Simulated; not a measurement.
# F6CsBr, a composed functional: a self-consistent calculation at fixed positions

Program: an electronic-structure code (development build), plane waves with its own PAW datasets. The cell matches entry 1541189 of the Crystallography Open Database, at 0.991 times its volume per atom.

## Input

Lengths are in Å, energies in eV and positions fractional. Keys for the starting density, mixing and convergence are left out.

```yaml
crystal:
  lattice:
    - [5.212038, 0.0, 0.0]
    - [-0.590106, 5.178524, 0.0]
    - [-0.590106, -0.661172, 5.136146]
  atoms:
    - { symbol: F, position: [0.0778, 0.8089, 0.7042] }
    - { symbol: F, position: [0.7042, 0.0778, 0.8089] }
    - { symbol: F, position: [0.8089, 0.7042, 0.0778] }
    - { symbol: F, position: [0.9222, 0.1911, 0.2958] }
    - { symbol: F, position: [0.2958, 0.9222, 0.1911] }
    - { symbol: F, position: [0.1911, 0.2958, 0.9222] }
    - { symbol: Cs, position: [0.5, 0.5, 0.5] }
    - { symbol: Br, position: [0.0, 0.0, 0.0] }
kpoints:
  mp_grid: { grid: [2, 2, 2], shift: [0, 0, 0] }
magnetization:
  spin_polarized: false
scf:
  occupations: { method: methfessel_paxton, width: 0.0252 }
hamiltonian:
  pseudopotentials: { kind: paw }
  xc:
    exchange: pbe
    correlation: pbe
    exx: { coeff: 0.249, omega: 0.103 }
basis:
  ecutwfc: 420
```

## Result

The hybrid ran on the mesh above. Its free energy and density were then corrected to a 4×4×4 mesh, by adding the change that a PBE run showed between the two meshes.

- Free energy: -13303.7235 eV per cell, -1662.9654 eV per atom (its zero depends on the PAW datasets)
- Valence electrons: 58
- k-points at the start of the run: 4
- Spin: not polarised

Electrons near each atom are the smooth valence density's integral over a sphere (radii in Å: F 0.96, Cs 1.40, Br 1.40). The spheres may overlap, only waves up to 11 Å⁻¹ are summed, and the values aren't ionic charges.

| Atom | Electrons |
|---|---|
| F 1 | 6.72 |
| F 2 | 6.72 |
| F 3 | 6.72 |
| F 4 | 6.72 |
| F 5 | 6.72 |
| F 6 | 6.72 |
| Cs 7 | 6.70 |
| Br 8 | 7.50 |

Long-wave Fourier components of the smooth valence density, as its integral over the cell times exp(-iG·r), in electrons:

| h k l | d, Å | Re | Im |
|---|---|---|---|
| 0 0 1 | 5.136 | 11.1 | 0.00 |
| 0 1 0 | 5.136 | 11.1 | 0.00 |
| 1 0 0 | 5.136 | 11.1 | 0.00 |
| 0 1 -1 | 3.889 | 7.60 | 0.00 |
| 1 0 -1 | 3.889 | 7.60 | 0.00 |
| 1 -1 0 | 3.889 | 7.60 | 0.00 |
| 0 1 1 | 3.420 | 6.18 | 0.00 |
| 1 0 1 | 3.420 | 6.18 | 0.00 |
| 1 1 0 | 3.420 | 6.18 | 0.00 |
| 1 -1 1 | 3.100 | 4.49 | 0.00 |
| 1 1 -1 | 3.100 | 4.49 | 0.00 |
| 1 -1 -1 | 3.100 | 4.49 | 0.00 |
| 1 1 1 | 2.647 | -26.0 | 0.00 |
| 0 0 2 | 2.568 | -6.44 | 0.00 |

This state isn't known to be the ground state.
